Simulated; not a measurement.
# CuF2Sb3Nb2Ru2, r2SCAN +U: a self-consistent calculation at fixed positions

Program: an electronic-structure code (development build), plane waves with its own PAW datasets. The cell is a stack of two films. It was generated, and needn't be a real material.

## Input

Lengths are in Å, energies in eV and positions fractional. Keys for the starting density, mixing and convergence are left out.

```yaml
crystal:
  lattice:
    - [4.053294, 6.8e-05, 0.000208]
    - [6.2e-05, 3.709529, -0.000362]
    - [0.000673, -0.001282, 13.124893]
  atoms:
    - { symbol: Cu, position: [0.587662, 0.386037, 0.313147], spin: 1.0 }
    - { symbol: F, position: [0.612653, 0.920317, 0.149433], spin: 0.0 }
    - { symbol: F, position: [0.158024, 0.382609, 0.479789], spin: 0.0 }
    - { symbol: Sb, position: [0.076743, 0.858349, 0.330211], spin: 0.0 }
    - { symbol: Sb, position: [0.573973, 0.871283, 0.563016], spin: 0.0 }
    - { symbol: Sb, position: [0.076068, 0.356656, 0.066999], spin: 0.0 }
    - { symbol: Nb, position: [0.484352, 0.038173, 0.73342], spin: 1.0 }
    - { symbol: Nb, position: [0.982678, 0.05648, 0.912567], spin: 1.0 }
    - { symbol: Ru, position: [0.944986, 0.628609, 0.743853], spin: 2.0 }
    - { symbol: Ru, position: [0.476045, 0.533404, 0.913823], spin: 2.0 }
kpoints:
  mp_grid: { grid: [5, 5, 2], shift: [0.5, 0.0, 0.5] }
magnetization:
  spin_polarized: true
scf:
  occupations: { method: fermi_dirac }
hamiltonian:
  pseudopotentials: { kind: paw }
  xc: r2scan
  hubbard:
    projectors: all-electron-ortho-atomic
    sites:
      - { species: Cu, l: d, u: 5.84, j: 0.62 }
      - { species: Nb, l: d, u: 2.18, j: 0.83 }
basis:
  ecutwfc: 500
```

## Result

- Free energy: -48646.3951 eV per cell, -4864.6395 eV per atom (its zero depends on the PAW datasets)
- Energy extrapolated to zero smearing: -48646.3023 eV per cell
- Valence electrons: 136
- k-points at the start of the run: 25
- Spin: collinear, with every site's spin moment under 0.01 μB

Electrons near each atom are the smooth valence density's integral over a sphere (radii in Å: Cu 1.40, F 0.96, Sb 1.40, Nb 1.40, Ru 1.40). The spheres may overlap, only waves up to 11 Å⁻¹ are summed, and the values aren't ionic charges.

| Atom | Electrons |
|---|---|
| Cu 1 | 18.29 |
| F 2 | 6.63 |
| F 3 | 6.65 |
| Sb 4 | 12.82 |
| Sb 5 | 13.17 |
| Sb 6 | 13.22 |
| Nb 7 | 11.60 |
| Nb 8 | 11.52 |
| Ru 9 | 15.23 |
| Ru 10 | 15.18 |

Long-wave Fourier components of the smooth valence density, as its integral over the cell times exp(-iG·r), in electrons:

| h k l | d, Å | Re | Im |
|---|---|---|---|
| 0 0 1 | 13.125 | 4.95 | 5.74 |
| 0 0 2 | 6.562 | -10.4 | 19.0 |
| 0 0 3 | 4.375 | 16.9 | 2.67 |
| 1 0 0 | 4.053 | -6.38 | 4.71 |
| 1 0 1 | 3.873 | 9.39 | -1.83 |
| 1 0 -1 | 3.873 | 10.3 | -4.54 |
| 0 1 0 | 3.709 | -7.17 | 1.59 |
| 0 1 -1 | 3.570 | 6.24 | -14.1 |
| 0 1 1 | 3.570 | -19.4 | -3.17 |
| 1 0 2 | 3.449 | 8.21 | -11.5 |
| 1 0 -2 | 3.448 | 1.19 | -13.5 |
| 0 0 4 | 3.281 | 1.58 | -17.3 |
| 0 1 -2 | 3.230 | -6.17 | 5.42 |
| 0 1 2 | 3.229 | 2.95 | -20.9 |

This state isn't known to be the ground state.
